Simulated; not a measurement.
# Pd2Si2Na, HSE06: a self-consistent calculation at fixed positions

Program: an electronic-structure code (development build), plane waves with its own PAW datasets. The cell is a known structure type with other elements put in, then strained and with its atoms displaced. It was generated, and needn't be a real material.

## Input

Lengths are in Å, energies in eV and positions fractional. Keys for the starting density, mixing and convergence are left out.

```yaml
crystal:
  lattice:
    - [-0.033839, 4.063591, -0.027897]
    - [4.044577, -0.033839, 0.063065]
    - [1.930662, 2.047924, -4.813038]
  atoms:
    - { symbol: Pd, position: [0.765367, 0.236717, 0.504532] }
    - { symbol: Pd, position: [0.282221, 0.755416, 0.497591] }
    - { symbol: Si, position: [0.412593, 0.329196, 0.278709] }
    - { symbol: Si, position: [0.581245, 0.595374, 0.791722] }
    - { symbol: Na, position: [0.997792, 0.018324, 0.009097] }
kpoints:
  mp_grid: { grid: [3, 3, 3], shift: [0, 0, 0] }
magnetization:
  spin_polarized: false
scf:
  occupations: { method: cold, width: 0.0483 }
hamiltonian:
  pseudopotentials: { kind: paw }
  xc: hse06
basis:
  ecutwfc: 420
```

## Result

The hybrid ran on the mesh above. Its free energy and density were then corrected to a 5×5×4 mesh, by adding the change that a PBE run showed between the two meshes.

- Free energy: -16711.5944 eV per cell, -3342.3189 eV per atom (its zero depends on the PAW datasets)
- Valence electrons: 53
- k-points at the start of the run: 14
- Spin: not polarised

Electrons near each atom are the smooth valence density's integral over a sphere (radii in Å: Pd 1.40, Si 1.40, Na 1.40). The spheres may overlap, only waves up to 11 Å⁻¹ are summed, and the values aren't ionic charges.

| Atom | Electrons |
|---|---|
| Pd 1 | 17.72 |
| Pd 2 | 17.75 |
| Si 3 | 4.13 |
| Si 4 | 3.57 |
| Na 5 | 8.42 |

Long-wave Fourier components of the smooth valence density, as its integral over the cell times exp(-iG·r), in electrons:

| h k l | d, Å | Re | Im |
|---|---|---|---|
| 0 0 1 | 4.829 | -22.1 | -0.32 |
| 0 1 0 | 3.771 | 6.52 | -1.36 |
| 1 0 1 | 3.763 | 6.24 | -0.06 |
| 1 0 0 | 3.727 | 2.80 | 0.26 |
| 0 1 1 | 3.689 | 3.49 | -1.29 |
| 1 -1 0 | 2.889 | -14.1 | 4.35 |
| 1 1 1 | 2.843 | -13.9 | 1.97 |
| 0 1 -1 | 2.557 | 5.24 | -0.06 |
| 1 0 2 | 2.540 | 6.71 | -0.93 |
| 1 -1 1 | 2.515 | 25.3 | -2.99 |
| 1 0 -1 | 2.507 | 8.05 | 0.32 |
| 0 1 2 | 2.481 | 6.81 | -1.47 |
| 1 1 0 | 2.463 | 25.3 | -2.96 |
| 1 -1 -1 | 2.446 | 25.2 | -2.05 |

This state isn't known to be the ground state.
